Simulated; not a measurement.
# Ge2Li2Al2, a composed functional: a self-consistent calculation at fixed positions

Program: an electronic-structure code (development build), plane waves with its own PAW datasets. The cell is disordered. It was generated, and needn't be a real material.

## Input

Lengths are in Å, energies in eV and positions fractional. Keys for the starting density, mixing and convergence are left out.

```yaml
crystal:
  lattice:
    - [4.14975, -0.35987, -0.156792]
    - [0.609736, 4.666404, 0.793777]
    - [-0.31813, 0.755218, 5.739885]
  atoms:
    - { symbol: Ge, position: [0.724325, 0.791113, 0.601158] }
    - { symbol: Ge, position: [0.682145, 0.201249, 0.854468] }
    - { symbol: Li, position: [0.198731, 0.929894, 0.264048] }
    - { symbol: Li, position: [0.199934, 0.347038, 0.495135] }
    - { symbol: Al, position: [0.694031, 0.659884, 0.136361] }
    - { symbol: Al, position: [0.177783, 0.487262, 0.940829] }
kpoints:
  mp_grid: { grid: [4, 4, 3], shift: [0.0, 0.0, 0.0] }
magnetization:
  spin_polarized: false
scf:
  occupations: { method: fermi_dirac }
  lower_state_search: "off"
hamiltonian:
  pseudopotentials: { kind: paw }
  xc:
    exchange: { pbe: { weight: 1.0, kappa: 0.779, mu: 0.166 } }
    correlation: pbesol
basis:
  ecutwfc: 420
```

## Result

- Free energy: -10019.9462 eV per cell, -1669.9910 eV per atom (its zero depends on the PAW datasets)
- Energy extrapolated to zero smearing: -10019.9105 eV per cell
- Valence electrons: 40
- k-points at the start of the run: 26
- Spin: not polarised

Electrons near each atom are the smooth valence density's integral over a sphere (radii in Å: Ge 1.40, Li 1.40, Al 1.40). The spheres may overlap, only waves up to 11 Å⁻¹ are summed, and the values aren't ionic charges.

| Atom | Electrons |
|---|---|
| Ge 1 | 12.80 |
| Ge 2 | 12.92 |
| Li 3 | 2.75 |
| Li 4 | 2.64 |
| Al 5 | 2.08 |
| Al 6 | 2.16 |

Long-wave Fourier components of the smooth valence density, as the integral over the cell of the density times exp(-iG·r), in electrons:

| h k l | d, Å | Re | Im |
|---|---|---|---|
| 0 0 1 | 5.519 | -2.08 | 13.8 |
| 0 1 0 | 4.564 | 4.97 | 0.46 |
| 0 1 1 | 4.160 | 3.01 | -10.5 |
| 1 0 0 | 4.136 | -4.98 | 17.3 |
| 1 0 -1 | 3.516 | 13.0 | 4.11 |
| 1 1 0 | 3.176 | -3.67 | 6.92 |
| 1 0 1 | 3.136 | -15.8 | -5.13 |
| 0 1 -1 | 3.102 | -2.99 | -14.0 |
| 1 -1 -1 | 2.973 | -10.5 | -2.27 |
| 1 -1 0 | 2.965 | 0.29 | 2.74 |
| 1 1 1 | 2.895 | 5.97 | 1.72 |
| 0 0 2 | 2.759 | 0.60 | 0.34 |
| 0 1 2 | 2.740 | 14.3 | 3.29 |
| 1 1 -1 | 2.629 | 19.1 | 3.70 |

This state isn't known to be the ground state.
